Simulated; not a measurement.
# K2NiO2, r2SCAN +U: a self-consistent calculation at fixed positions

Program: an electronic-structure code (development build), plane waves with its own PAW datasets. The cell is strained, with displaced atoms. It was generated, and needn't be a real material.

## Input

Lengths are in Å, energies in eV and positions fractional. Keys for the starting density, mixing and convergence are left out.

```yaml
crystal:
  lattice:
    - [-0.034211, 3.965382, -0.018969]
    - [4.00291, -0.034211, 0.014019]
    - [1.961583, 1.996389, -6.511594]
  atoms:
    - { symbol: K, position: [0.666528, 0.662423, 0.687166] }
    - { symbol: K, position: [0.347577, 0.344654, 0.318166] }
    - { symbol: Ni, position: [0.982842, 0.007248, 0.008113] }
    - { symbol: O, position: [0.861149, 0.862958, 0.260279] }
    - { symbol: O, position: [0.130148, 0.121451, 0.738571] }
kpoints:
  mp_grid: { grid: [5, 5, 3], shift: [0.0, 0.0, 0.5] }
magnetization:
  spin_polarized: true
scf:
  occupations: { method: gaussian, width: 0.0558 }
hamiltonian:
  pseudopotentials: { kind: paw }
  xc: r2scan
  hubbard:
    projectors: all-electron-ortho-atomic
    sites: [{ species: Ni, l: d, u_eff: 2.81 }]
basis:
  ecutwfc: 500
```

## Result

- Free energy: -10067.7229 eV per cell, -2013.5446 eV per atom (its zero depends on the PAW datasets)
- Energy extrapolated to zero smearing: -10067.7229 eV per cell
- Valence electrons: 48
- k-points at the start of the run: 38
- Spin: collinear
- Total spin moment of the cell: about 2.0 μB

Electrons near each atom are the smooth valence density's integral over a sphere (radii in Å: K 1.40, Ni 1.38, O 0.95). The spheres may overlap, only waves up to 11 Å⁻¹ are summed, and the values aren't ionic charges. The spin moments are the program's own, from other spheres that don't overlap.

| Atom | Electrons | Spin moment, μB |
|---|---|---|
| K 1 | 7.85 | 0.00 |
| K 2 | 7.85 | 0.00 |
| Ni 3 | 18.56 | 1.35 |
| O 4 | 5.72 | 0.25 |
| O 5 | 5.63 | 0.24 |

Eigenvalues of the Hubbard occupation matrices (spin up; spin down):

- Ni 3 3d: 0.88 1.00 1.00 1.00 1.00; 0.31 0.31 0.85 0.99 0.99

Long-wave Fourier components of the smooth valence density, as its integral over the cell times exp(-iG·r), in electrons:

| h k l | d, Å | Re | Im |
|---|---|---|---|
| 0 0 1 | 6.509 | 9.77 | -0.72 |
| 0 1 0 | 3.833 | 15.4 | -0.19 |
| 0 1 1 | 3.818 | 15.0 | -0.79 |
| 1 0 1 | 3.803 | 15.3 | 1.48 |
| 1 0 0 | 3.783 | 15.0 | 2.06 |
| 0 0 2 | 3.254 | -3.08 | -1.27 |
| 0 1 -1 | 2.952 | 16.3 | -0.30 |
| 1 0 2 | 2.941 | 16.3 | -0.92 |
| 0 1 2 | 2.932 | 15.9 | -2.90 |
| 1 0 -1 | 2.913 | 15.8 | 1.67 |
| 1 -1 0 | 2.841 | 31.2 | 1.59 |
| 1 1 1 | 2.793 | 30.9 | 0.06 |
| 1 -1 1 | 2.615 | 8.57 | 1.41 |
| 1 -1 -1 | 2.593 | 7.74 | 2.57 |

This state isn't known to be the ground state.
